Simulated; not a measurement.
# Ag2Sb2Li4, a composed functional: a self-consistent calculation at fixed positions

Program: an electronic-structure code (development build), plane waves with its own PAW datasets. The cell is disordered. It was generated, and needn't be a real material.

## Input

Lengths are in Å, energies in eV and positions fractional. Keys for the starting density, mixing and convergence are left out.

```yaml
crystal:
  lattice:
    - [5.107703, 0.439929, 0.314402]
    - [-0.63714, 5.723417, -0.881061]
    - [-1.007252, 1.05929, 4.892527]
  atoms:
    - { symbol: Ag, position: [0.250996, 0.725483, 0.462261] }
    - { symbol: Ag, position: [0.550822, 0.383895, 0.815629] }
    - { symbol: Sb, position: [0.124796, 0.196728, 0.503448] }
    - { symbol: Sb, position: [0.750688, 0.83346, 0.852915] }
    - { symbol: Li, position: [0.761106, 0.534275, 0.365787] }
    - { symbol: Li, position: [0.28443, 0.967747, 0.969492] }
    - { symbol: Li, position: [0.10887, 0.509247, 0.011634] }
    - { symbol: Li, position: [0.626808, 0.054135, 0.37357] }
kpoints:
  mp_grid: { grid: [4, 3, 4], shift: [0.0, 0.0, 0.5] }
magnetization:
  spin_polarized: false
scf:
  occupations: { method: fermi_dirac }
  lower_state_search: "off"
hamiltonian:
  pseudopotentials: { kind: paw }
  xc: { exchange: { rpbe: 0.18, slater: 0.82 }, correlation: pbe }
basis:
  ecutwfc: 420
```

## Result

- Free energy: -28315.5990 eV per cell, -3539.4499 eV per atom (its zero depends on the PAW datasets)
- Energy extrapolated to zero smearing: -28315.5650 eV per cell
- Valence electrons: 80
- k-points at the start of the run: 24
- Spin: not polarised

Electrons near each atom are the smooth valence density's integral over a sphere (radii in Å: Ag 1.40, Sb 1.40, Li 1.40). The spheres may overlap, only waves up to 11 Å⁻¹ are summed, and the values aren't ionic charges.

| Atom | Electrons |
|---|---|
| Ag 1 | 18.01 |
| Ag 2 | 18.03 |
| Sb 3 | 13.11 |
| Sb 4 | 13.10 |
| Li 5 | 2.72 |
| Li 6 | 2.84 |
| Li 7 | 2.73 |
| Li 8 | 2.80 |

Long-wave Fourier components of the smooth valence density, as the integral over the cell of the density times exp(-iG·r), in electrons:

| h k l | d, Å | Re | Im |
|---|---|---|---|
| 0 1 0 | 5.805 | -4.72 | 4.79 |
| 1 0 0 | 5.098 | -7.04 | -7.35 |
| 0 0 1 | 5.054 | -12.6 | 17.8 |
| 0 1 1 | 3.966 | 2.42 | -6.10 |
| 1 -1 0 | 3.878 | 7.48 | -2.28 |
| 1 0 -1 | 3.821 | 2.19 | 35.8 |
| 1 1 0 | 3.785 | 11.0 | 2.95 |
| 0 1 -1 | 3.674 | -7.43 | 2.67 |
| 1 0 1 | 3.395 | -22.0 | 11.3 |
| 1 -1 -1 | 3.310 | 3.78 | -25.1 |
| 1 1 -1 | 3.085 | -1.50 | 8.10 |
| 1 1 1 | 2.977 | -15.8 | 12.7 |
| 0 2 0 | 2.903 | -14.8 | 9.20 |
| 1 -1 1 | 2.887 | 16.1 | 8.15 |

This state isn't known to be the ground state.
